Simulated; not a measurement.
# Zr2SeN2, a composed functional: a self-consistent calculation at fixed positions

Program: an electronic-structure code (development build), plane waves with its own PAW datasets. The cell is a known structure type with other elements put in, at an estimated volume. It was generated, and needn't be a real material.

## Input

Lengths are in Å, energies in eV and positions fractional. Keys for the starting density, mixing and convergence are left out.

```yaml
crystal:
  lattice:
    - [1.828969, 3.167866, 0.0]
    - [-1.828969, 3.167866, 0.0]
    - [0.0, 0.0, 6.506158]
  atoms:
    - { symbol: Zr, position: [0.6667, 0.6666, 0.2793] }
    - { symbol: Zr, position: [0.3333, 0.3334, 0.7207] }
    - { symbol: Se, position: [0.0, 0.0, 0.0] }
    - { symbol: "N", position: [0.6667, 0.6666, 0.6287] }
    - { symbol: "N", position: [0.3333, 0.3334, 0.3713] }
kpoints:
  mp_grid: { grid: [3, 3, 2], shift: [0, 0, 0] }
magnetization:
  spin_polarized: false
scf:
  occupations: { method: fermi_dirac }
hamiltonian:
  pseudopotentials: { kind: paw }
  xc: { preset: r2scan0, exx: 0.196 }
basis:
  ecutwfc: 500
```

## Result

The hybrid ran on the mesh above. Its free energy and density were then corrected to a 6×6×3 mesh, by adding the change that an r2SCAN run showed between the two meshes.

- Free energy: -14644.5721 eV per cell, -2928.9144 eV per atom (its zero depends on the PAW datasets)
- Valence electrons: 50
- k-points at the start of the run: 8
- Spin: not polarised

Electrons near each atom are the smooth valence density's integral over a sphere (radii in Å: Zr 1.40, Se 1.40, N 1.02). The spheres may overlap, only waves up to 11 Å⁻¹ are summed, and the values aren't ionic charges.

| Atom | Electrons |
|---|---|
| Zr 1 | 10.06 |
| Zr 2 | 10.06 |
| Se 3 | 15.42 |
| N 4 | 4.99 |
| N 5 | 4.99 |

Long-wave Fourier components of the smooth valence density, as its integral over the cell times exp(-iG·r), in electrons:

| h k l | d, Å | Re | Im |
|---|---|---|---|
| 0 0 1 | 6.506 | 4.41 | 0.00 |
| 0 0 2 | 3.253 | -0.73 | 0.00 |
| 0 1 0 | 3.168 | 1.41 | 0.00 |
| 1 0 0 | 3.168 | 1.42 | 0.00 |
| 1 1 0 | 3.168 | 1.42 | 0.00 |
| 0 1 1 | 2.848 | 19.0 | 0.00 |
| 0 1 -1 | 2.848 | 8.93 | 0.00 |
| 1 0 1 | 2.848 | 19.0 | 0.00 |
| 1 0 -1 | 2.848 | 8.92 | 0.00 |
| 1 1 1 | 2.848 | 8.92 | 0.00 |
| 1 1 -1 | 2.848 | 19.0 | 0.00 |
| 0 1 2 | 2.269 | 14.7 | 0.00 |
| 0 1 -2 | 2.269 | 10.7 | 0.00 |
| 1 0 2 | 2.269 | 14.7 | 0.00 |

This state isn't known to be the ground state.
